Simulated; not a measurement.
# ErSb, a composed functional: a self-consistent calculation at fixed positions

Program: an electronic-structure code (development build), plane waves with its own PAW datasets. The cell is a slab in vacuum. It was generated, and needn't be a real material.

## Input

Lengths are in Å, energies in eV and positions fractional. Keys for the starting density, mixing and convergence are left out.

```yaml
crystal:
  lattice:
    - [4.356447, 0.0, 0.0]
    - [2.185527, -3.8279, 0.0]
    - [0.0, 0.0, 11.90474]
  atoms:
    - { symbol: Er, position: [0.286741, 0.229698, 0.221695] }
    - { symbol: Sb, position: [0.609911, 0.658933, 0.063322] }
kpoints:
  mp_grid: { grid: [5, 5, 1], shift: [0.5, 0.0, 0.0] }
magnetization:
  spin_polarized: false
scf:
  occupations: { method: fermi_dirac }
  lower_state_search: standard
hamiltonian:
  pseudopotentials: { kind: paw }
  xc: { exchange: r2scan, correlation: pbe }
basis:
  ecutwfc: 500
```

## Result

- Free energy: -18592.5376 eV per cell, -9296.2688 eV per atom (its zero depends on the PAW datasets)
- Energy extrapolated to zero smearing: -18592.3381 eV per cell
- Valence electrons: 37
- k-points at the start of the run: 13
- Spin: not polarised

Electrons near each atom are the smooth valence density's integral over a sphere (radii in Å: Er 1.40, Sb 1.40). The spheres may overlap, only waves up to 11 Å⁻¹ are summed, and the values aren't ionic charges.

| Atom | Electrons |
|---|---|
| Er 1 | 19.89 |
| Sb 2 | 13.02 |

Long-wave Fourier components of the smooth valence density, as its integral over the cell times exp(-iG·r), in electrons:

| h k l | d, Å | Re | Im |
|---|---|---|---|
| 0 0 1 | 11.905 | 17.2 | -26.4 |
| 0 0 2 | 5.952 | -9.04 | -16.1 |
| 0 0 3 | 3.968 | -4.87 | 4.51 |
| 0 1 0 | 3.828 | -3.68 | -7.43 |
| 1 1 0 | 3.789 | -17.6 | -8.85 |
| 1 0 0 | 3.783 | -11.9 | -9.25 |
| 0 1 1 | 3.644 | -17.0 | 5.23 |
| 0 1 -1 | 3.644 | 7.63 | 4.82 |
| 1 1 1 | 3.611 | -6.39 | 7.22 |
| 1 1 -1 | 3.611 | -1.57 | -25.3 |
| 1 0 1 | 3.606 | -20.7 | 9.91 |
| 1 0 -1 | 3.606 | 4.95 | -3.60 |
| 0 1 2 | 3.220 | -4.84 | 22.4 |
| 0 1 -2 | 3.220 | -5.64 | 16.6 |

This state isn't known to be the ground state.
